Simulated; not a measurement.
# Lu4H4Ni, PBE +U: a self-consistent calculation at fixed positions

Program: an electronic-structure code (development build), plane waves with its own PAW datasets. The cell is a known structure type with other elements put in, at an estimated volume. It was generated, and needn't be a real material.

## Input

Lengths are in Å, energies in eV and positions fractional. Keys for the starting density, mixing and convergence are left out.

```yaml
crystal:
  lattice:
    - [0.0, 0.0, 4.820973]
    - [3.714482, -3.714482, 2.410487]
    - [3.714482, 3.714482, -2.410487]
  atoms:
    - { symbol: Lu, position: [0.211, 0.184, 0.606] }
    - { symbol: Lu, position: [0.395, 0.394, 0.184] }
    - { symbol: Lu, position: [0.789, 0.816, 0.394] }
    - { symbol: Lu, position: [0.605, 0.606, 0.816] }
    - { symbol: H, position: [0.292, 0.774, 0.358] }
    - { symbol: H, position: [0.066, 0.642, 0.774] }
    - { symbol: H, position: [0.708, 0.226, 0.642] }
    - { symbol: H, position: [0.934, 0.358, 0.226] }
    - { symbol: Ni, position: [0.0, 0.0, 0.0] }
kpoints:
  mp_grid: { grid: [5, 4, 4], shift: [0.5, 0.0, 0.0] }
magnetization:
  spin_polarized: false
scf:
  occupations: { method: fermi_dirac }
  lower_state_search: "off"
hamiltonian:
  pseudopotentials: { kind: paw }
  xc: pbe
  hubbard:
    projectors: all-electron-ortho-atomic
    sites: [{ species: Lu, l: f, u_eff: 3.08 }]
total_charge: -2
basis:
  ecutwfc: 420
```

## Result

- Free energy: -64805.6460 eV per cell, -7200.6273 eV per atom (its zero depends on the PAW datasets)
- Energy extrapolated to zero smearing: -64805.5537 eV per cell
- Valence electrons: 124
- k-points at the start of the run: 42
- Spin: not polarised

Electrons near each atom are the smooth valence density's integral over a sphere (radii in Å: Lu 1.40, H 0.66, Ni 1.38). The spheres may overlap, only waves up to 11 Å⁻¹ are summed, and the values aren't ionic charges.

| Atom | Electrons |
|---|---|
| Lu 1 | 23.11 |
| Lu 2 | 23.11 |
| Lu 3 | 23.11 |
| Lu 4 | 23.11 |
| H 5 | 0.63 |
| H 6 | 0.63 |
| H 7 | 0.63 |
| H 8 | 0.63 |
| Ni 9 | 17.39 |

Eigenvalues of the Hubbard occupation matrices (for one spin):

- Lu 1 4f: 1.00 1.00 1.00 1.00 1.00 1.00 1.00
- Lu 2 4f: 1.00 1.00 1.00 1.00 1.00 1.00 1.00
- Lu 3 4f: 1.00 1.00 1.00 1.00 1.00 1.00 1.00
- Lu 4 4f: 1.00 1.00 1.00 1.00 1.00 1.00 1.00

Long-wave Fourier components of the smooth valence density, as its integral over the cell times exp(-iG·r), in electrons:

| h k l | d, Å | Re | Im |
|---|---|---|---|
| 0 1 0 | 5.253 | -1.08 | 0.00 |
| 0 0 1 | 5.253 | -1.08 | 0.00 |
| 1 0 0 | 4.044 | -5.43 | 0.00 |
| 1 1 0 | 4.044 | -5.43 | 0.00 |
| 1 0 -1 | 4.044 | -5.43 | 0.00 |
| 1 1 -1 | 4.044 | -5.43 | 0.00 |
| 0 1 1 | 3.715 | -9.56 | 0.00 |
| 0 1 -1 | 3.715 | -9.56 | 0.00 |
| 1 1 1 | 2.736 | 75.1 | 0.00 |
| 1 0 1 | 2.736 | -2.35 | 0.00 |
| 1 0 -2 | 2.736 | 75.1 | 0.00 |
| 1 1 -2 | 2.736 | -2.35 | 0.00 |
| 1 2 0 | 2.736 | -2.35 | 0.00 |
| 1 2 -1 | 2.736 | 75.1 | 0.00 |

This state isn't known to be the ground state.
